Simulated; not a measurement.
# S4Si2, r2SCAN: a self-consistent calculation at fixed positions

Program: an electronic-structure code (development build), plane waves with its own PAW datasets. The cell is a crystal's, with a point defect. It was generated, and needn't be a real material.

## Input

Lengths are in Å, energies in eV and positions fractional. Keys for the starting density, mixing and convergence are left out.

```yaml
crystal:
  lattice:
    - [0.1136, 5.432216, 0.153298]
    - [5.2816, 0.1136, -0.030027]
    - [2.721748, 2.649619, -4.652537]
  atoms:
    - { symbol: S, position: [0.343795, 0.368215, 0.761765] }
    - { symbol: S, position: [0.659663, 0.123165, 0.258876] }
    - { symbol: Si, position: [0.865288, 0.879504, 0.741856] }
    - { symbol: S, position: [0.120353, 0.611223, 0.230701] }
    - { symbol: Si, position: [0.971226, 0.010545, 0.018933] }
    - { symbol: S, position: [0.756492, 0.246906, 0.521402] }
kpoints:
  mp_grid: { grid: [4, 4, 4], shift: [0.0, 0.0, 0.0] }
magnetization:
  spin_polarized: false
scf:
  occupations: { method: cold, width: 0.0626 }
  lower_state_search: "off"
hamiltonian:
  pseudopotentials: { kind: paw }
  xc: r2scan
total_charge: -2
basis:
  ecutwfc: 500
```

## Result

- Free energy: -4888.0523 eV per cell, -814.6754 eV per atom (its zero depends on the PAW datasets)
- Energy extrapolated to zero smearing: -4888.0526 eV per cell
- Valence electrons: 34
- k-points at the start of the run: 36
- Spin: not polarised

Electrons near each atom are the smooth valence density's integral over a sphere (radii in Å: S 1.32, Si 1.40). The spheres may overlap, only waves up to 11 Å⁻¹ are summed, and the values aren't ionic charges.

| Atom | Electrons |
|---|---|
| S 1 | 5.49 |
| S 2 | 5.70 |
| Si 3 | 3.73 |
| S 4 | 5.52 |
| Si 5 | 4.14 |
| S 6 | 5.83 |

Long-wave Fourier components of the smooth valence density, as its integral over the cell times exp(-iG·r), in electrons:

| h k l | d, Å | Re | Im |
|---|---|---|---|
| 1 0 0 | 4.814 | 2.51 | 3.46 |
| 0 0 1 | 4.708 | -1.31 | -1.45 |
| 0 1 1 | 4.629 | 3.11 | 2.84 |
| 1 0 1 | 4.592 | 4.15 | -6.34 |
| 0 1 0 | 4.580 | 0.92 | -5.97 |
| 1 1 1 | 3.866 | -0.20 | -0.29 |
| 1 -1 0 | 3.704 | -3.48 | 2.46 |
| 1 1 0 | 3.032 | 3.22 | 9.23 |
| 1 -1 -1 | 2.979 | 3.20 | -8.28 |
| 1 1 2 | 2.945 | 3.84 | -9.17 |
| 1 -1 1 | 2.848 | 3.30 | 7.75 |
| 1 0 -1 | 2.784 | -0.61 | -1.23 |
| 0 1 2 | 2.713 | 1.73 | -0.75 |
| 2 0 1 | 2.711 | -4.10 | -0.46 |

This state isn't known to be the ground state.
